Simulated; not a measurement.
# SnCa3O, a composed functional: a self-consistent calculation at fixed positions

Program: an electronic-structure code (development build), plane waves with its own PAW datasets. The cell is a known structure type with other elements put in, at an estimated volume. It was generated, and needn't be a real material.

## Input

Lengths are in Å, energies in eV and positions fractional. Keys for the starting density, mixing and convergence are left out.

```yaml
crystal:
  lattice:
    - [4.825399, 0.0, 0.0]
    - [0.0, 4.825399, 0.0]
    - [0.0, 0.0, 4.825399]
  atoms:
    - { symbol: Sn, position: [0.5, 0.5, 0.5] }
    - { symbol: Ca, position: [0.5, 0.0, 0.0] }
    - { symbol: Ca, position: [0.0, 0.5, 0.0] }
    - { symbol: Ca, position: [0.0, 0.0, 0.5] }
    - { symbol: O, position: [0.0, 0.0, 0.0] }
kpoints:
  mp_grid: { grid: [2, 2, 2], shift: [0, 0, 0] }
magnetization:
  spin_polarized: false
scf:
  occupations: { method: cold, width: 0.1605 }
hamiltonian:
  pseudopotentials: { kind: paw }
  xc: { preset: r2scan0, exx: 0.291 }
basis:
  ecutwfc: 500
```

## Result

The hybrid ran on the mesh above. Its free energy and density were then corrected to a 4×4×4 mesh, by adding the change that an r2SCAN run showed between the two meshes.

- Free energy: -12077.4233 eV per cell, -2415.4847 eV per atom (its zero depends on the PAW datasets)
- Valence electrons: 50
- k-points at the start of the run: 4
- Spin: not polarised

Electrons near each atom are the smooth valence density's integral over a sphere (radii in Å: Sn 1.40, Ca 1.40, O 0.95). The spheres may overlap, only waves up to 11 Å⁻¹ are summed, and the values aren't ionic charges.

| Atom | Electrons |
|---|---|
| Sn 1 | 12.40 |
| Ca 2 | 8.45 |
| Ca 3 | 8.45 |
| Ca 4 | 8.45 |
| O 5 | 5.72 |

Long-wave Fourier components of the smooth valence density, as its integral over the cell times exp(-iG·r), in electrons:

| h k l | d, Å | Re | Im |
|---|---|---|---|
| 0 0 1 | 4.825 | 1.75 | 0.00 |
| 0 1 0 | 4.825 | 1.75 | 0.00 |
| 1 0 0 | 4.825 | 1.75 | 0.00 |
| 0 1 1 | 3.412 | 7.94 | 0.00 |
| 0 1 -1 | 3.412 | 7.94 | 0.00 |
| 1 0 1 | 3.412 | 7.94 | 0.00 |
| 1 0 -1 | 3.412 | 7.94 | 0.00 |
| 1 1 0 | 3.412 | 7.94 | 0.00 |
| 1 -1 0 | 3.412 | 7.94 | 0.00 |
| 1 1 1 | 2.786 | -18.9 | 0.00 |
| 1 1 -1 | 2.786 | -18.9 | 0.00 |
| 1 -1 1 | 2.786 | -18.9 | 0.00 |
| 1 -1 -1 | 2.786 | -18.9 | 0.00 |
| 0 0 2 | 2.413 | 24.0 | 0.00 |

This state isn't known to be the ground state.
